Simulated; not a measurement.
# GaV4Se8, r2SCAN: a self-consistent calculation at fixed positions

Program: an electronic-structure code (development build), plane waves with its own PAW datasets. The cell is strained, with displaced atoms. It was generated, and needn't be a real material.

## Input

Lengths are in Å, energies in eV and positions fractional. Keys for the starting density, mixing and convergence are left out.

```yaml
crystal:
  lattice:
    - [0.031433, 5.004196, 5.035683]
    - [5.158847, -0.002868, 5.069984]
    - [5.176796, 5.056446, -0.020816]
  atoms:
    - { symbol: Ga, position: [0.999709, 0.013946, 0.99188] }
    - { symbol: V, position: [0.594738, 0.610113, 0.627321] }
    - { symbol: V, position: [0.163118, 0.625195, 0.608027] }
    - { symbol: V, position: [0.6123, 0.616089, 0.166184] }
    - { symbol: V, position: [0.636536, 0.134554, 0.611646] }
    - { symbol: Se, position: [0.373613, 0.382686, 0.352931] }
    - { symbol: Se, position: [0.92893, 0.392126, 0.367193] }
    - { symbol: Se, position: [0.340814, 0.371102, 0.912605] }
    - { symbol: Se, position: [0.387599, 0.868763, 0.351011] }
    - { symbol: Se, position: [0.881609, 0.910791, 0.851317] }
    - { symbol: Se, position: [0.36044, 0.847972, 0.878524] }
    - { symbol: Se, position: [0.859165, 0.813828, 0.450413] }
    - { symbol: Se, position: [0.811689, 0.447891, 0.858565] }
kpoints:
  mp_grid: { grid: [3, 3, 3], shift: [0.5, 0.0, 0.0] }
magnetization:
  spin_polarized: false
scf:
  occupations: { method: fermi_dirac, width: 0.0131 }
  lower_state_search: "off"
hamiltonian:
  pseudopotentials: { kind: paw }
  xc: r2scan
basis:
  ecutwfc: 500
```

## Result

- Free energy: -59289.4713 eV per cell, -4560.7286 eV per atom (its zero depends on the PAW datasets)
- Energy extrapolated to zero smearing: -59289.4654 eV per cell
- Valence electrons: 193
- k-points at the start of the run: 14
- Spin: not polarised

Electrons near each atom are the smooth valence density's integral over a sphere (radii in Å: Ga 1.40, V 1.40, Se 1.40). The spheres may overlap, only waves up to 11 Å⁻¹ are summed, and the values aren't ionic charges.

| Atom | Electrons |
|---|---|
| Ga 1 | 12.56 |
| V 2 | 12.47 |
| V 3 | 12.23 |
| V 4 | 12.22 |
| V 5 | 11.89 |
| Se 6 | 15.09 |
| Se 7 | 14.99 |
| Se 8 | 15.06 |
| Se 9 | 15.32 |
| Se 10 | 15.37 |
| Se 11 | 15.35 |
| Se 12 | 15.28 |
| Se 13 | 15.28 |

Long-wave Fourier components of the smooth valence density, as its integral over the cell times exp(-iG·r), in electrons:

| h k l | d, Å | Re | Im |
|---|---|---|---|
| 0 0 1 | 5.903 | -8.44 | 15.3 |
| 0 1 0 | 5.875 | -15.7 | 22.6 |
| 1 1 1 | 5.870 | -0.79 | -4.56 |
| 1 0 0 | 5.822 | -7.90 | 10.1 |
| 0 1 1 | 5.152 | 7.36 | 0.58 |
| 1 1 0 | 5.063 | 10.4 | -1.51 |
| 1 0 1 | 5.031 | -2.86 | 0.10 |
| 1 1 2 | 3.617 | 11.1 | 9.77 |
| 1 2 1 | 3.616 | 8.73 | 5.10 |
| 1 0 -1 | 3.606 | 13.5 | -11.7 |
| 0 1 -1 | 3.588 | 15.3 | -13.6 |
| 1 -1 0 | 3.582 | 13.6 | 2.11 |
| 2 1 1 | 3.550 | 13.6 | 11.6 |
| 0 1 2 | 3.104 | 19.1 | 5.72 |

This state isn't known to be the ground state.
